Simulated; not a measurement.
# Au4Pb2P4, r2SCAN: a self-consistent calculation at fixed positions

Program: an electronic-structure code (development build), plane waves with its own PAW datasets. The cell is a slab in vacuum. It was generated, and needn't be a real material.

## Input

Lengths are in Å, energies in eV and positions fractional. Keys for the starting density, mixing and convergence are left out.

```yaml
crystal:
  lattice:
    - [11.182561, 0.0, 0.0]
    - [-0.003243, 3.2238, 0.0]
    - [0.0, 0.0, 20.72382983]
  atoms:
    - { symbol: Au, position: [0.743313, 0.592116, 0.57823815] }
    - { symbol: Au, position: [0.257399, 0.114208, 0.55398979] }
    - { symbol: Au, position: [0.998529, 0.083576, 0.42451793] }
    - { symbol: Au, position: [0.498726, 0.096148, 0.43339181] }
    - { symbol: Pb, position: [0.739896, 0.627801, 0.43764545] }
    - { symbol: Pb, position: [0.245519, 0.637219, 0.41015585] }
    - { symbol: P, position: [0.948669, 0.584377, 0.58984415] }
    - { symbol: P, position: [0.454027, 0.085544, 0.52930745] }
    - { symbol: P, position: [0.040108, 0.120362, 0.53286672] }
    - { symbol: P, position: [0.544937, 0.627358, 0.58546551] }
kpoints:
  mp_grid: { grid: [2, 6, 1], shift: [0.0, 0.5, 0.0] }
magnetization:
  spin_polarized: false
scf:
  occupations: { method: gaussian, width: 0.0273 }
  lower_state_search: "off"
hamiltonian:
  pseudopotentials: { kind: paw }
  xc: r2scan
efield:
  axis: 3
  dipole_correction: true
basis:
  ecutwfc: 500
```

## Result

- Free energy: -79529.1971 eV per cell, -7952.9197 eV per atom (its zero depends on the PAW datasets)
- Energy extrapolated to zero smearing: -79529.1932 eV per cell
- Valence electrons: 124
- k-points at the start of the run: 6
- Spin: not polarised

Electrons near each atom are the smooth valence density's integral over a sphere (radii in Å: Au 1.40, Pb 1.40, P 1.39). The spheres may overlap, only waves up to 11 Å⁻¹ are summed, and the values aren't ionic charges.

| Atom | Electrons |
|---|---|
| Au 1 | 18.07 |
| Au 2 | 17.94 |
| Au 3 | 17.84 |
| Au 4 | 18.08 |
| Pb 5 | 11.92 |
| Pb 6 | 11.90 |
| P 7 | 4.75 |
| P 8 | 5.61 |
| P 9 | 4.89 |
| P 10 | 4.89 |

Long-wave Fourier components of the smooth valence density, as its integral over the cell times exp(-iG·r), in electrons:

| h k l | d, Å | Re | Im |
|---|---|---|---|
| 0 0 1 | 20.724 | -110 | -6.65 |
| 1 0 0 | 11.183 | -2.07 | 0.26 |
| 0 0 2 | 10.362 | 74.4 | 11.2 |
| 1 0 1 | 9.841 | -3.01 | -1.10 |
| 1 0 -1 | 9.841 | 7.84 | 1.43 |
| 1 0 2 | 7.601 | 4.18 | 0.53 |
| 1 0 -2 | 7.601 | -10.6 | -3.26 |
| 0 0 3 | 6.908 | -27.9 | -12.3 |
| 1 0 3 | 5.877 | -0.42 | 1.57 |
| 1 0 -3 | 5.877 | 8.24 | 4.59 |
| 2 0 0 | 5.591 | -9.79 | -0.86 |
| 2 0 1 | 5.398 | 7.96 | -11.8 |
| 2 0 -1 | 5.398 | 9.29 | 13.2 |
| 0 0 4 | 5.181 | -15.6 | 9.72 |

This state isn't known to be the ground state.
